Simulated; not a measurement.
# CeSi2Au2, a composed functional: a self-consistent calculation at fixed positions

Program: an electronic-structure code (development build), plane waves with its own PAW datasets. The cell is a known structure type with other elements put in, at an estimated volume. It was generated, and needn't be a real material.

## Input

Lengths are in Å, energies in eV and positions fractional. Keys for the starting density, mixing and convergence are left out.

```yaml
crystal:
  lattice:
    - [0.0, 4.326618, 0.0]
    - [4.326618, 0.0, 0.0]
    - [2.163309, 2.163309, -5.122966]
  atoms:
    - { symbol: Ce, position: [0.0, 0.0, 0.0] }
    - { symbol: Si, position: [0.39, 0.39, 0.22] }
    - { symbol: Si, position: [0.61, 0.61, 0.78] }
    - { symbol: Au, position: [0.75, 0.25, 0.5] }
    - { symbol: Au, position: [0.25, 0.75, 0.5] }
kpoints:
  mp_grid: { grid: [3, 3, 2], shift: [0, 0, 0] }
magnetization:
  spin_polarized: false
scf:
  occupations: { method: fermi_dirac, width: 0.039 }
hamiltonian:
  pseudopotentials: { kind: paw }
  xc:
    exchange: pbe
    correlation: pbe
    exx: { coeff: 0.145, omega: 0.141 }
basis:
  ecutwfc: 420
```

## Result

The hybrid ran on the mesh above. Its free energy and density were then corrected to a 5×5×4 mesh, by adding the change that a PBE run showed between the two meshes.

- Free energy: -34154.2117 eV per cell, -6830.8423 eV per atom (its zero depends on the PAW datasets)
- Valence electrons: 58
- Spin: not polarised

Electrons near each atom are the smooth valence density's integral over a sphere (radii in Å: Ce 1.40, Si 1.40, Au 1.40). The spheres may overlap, only waves up to 11 Å⁻¹ are summed, and the values aren't ionic charges.

| Atom | Electrons |
|---|---|
| Ce 1 | 9.22 |
| Si 2 | 3.57 |
| Si 3 | 3.57 |
| Au 4 | 18.01 |
| Au 5 | 18.01 |

Long-wave Fourier components of the smooth valence density, as its integral over the cell times exp(-iG·r), in electrons:

| h k l | d, Å | Re | Im |
|---|---|---|---|
| 0 0 1 | 5.123 | -22.5 | 0.00 |
| 0 1 0 | 3.986 | 3.62 | 0.00 |
| 0 1 1 | 3.986 | 3.62 | 0.00 |
| 1 0 0 | 3.986 | 3.62 | 0.00 |
| 1 0 1 | 3.986 | 3.62 | 0.00 |
| 1 1 1 | 3.059 | -17.0 | 0.00 |
| 1 -1 0 | 3.059 | -17.0 | 0.00 |
| 0 1 2 | 2.681 | 4.22 | 0.00 |
| 0 1 -1 | 2.681 | 4.23 | 0.00 |
| 1 0 2 | 2.681 | 4.23 | 0.00 |
| 1 0 -1 | 2.681 | 4.22 | 0.00 |
| 1 1 0 | 2.627 | 24.3 | 0.00 |
| 1 1 2 | 2.627 | 24.2 | 0.00 |
| 1 -1 1 | 2.627 | 24.2 | 0.00 |

This state isn't known to be the ground state.
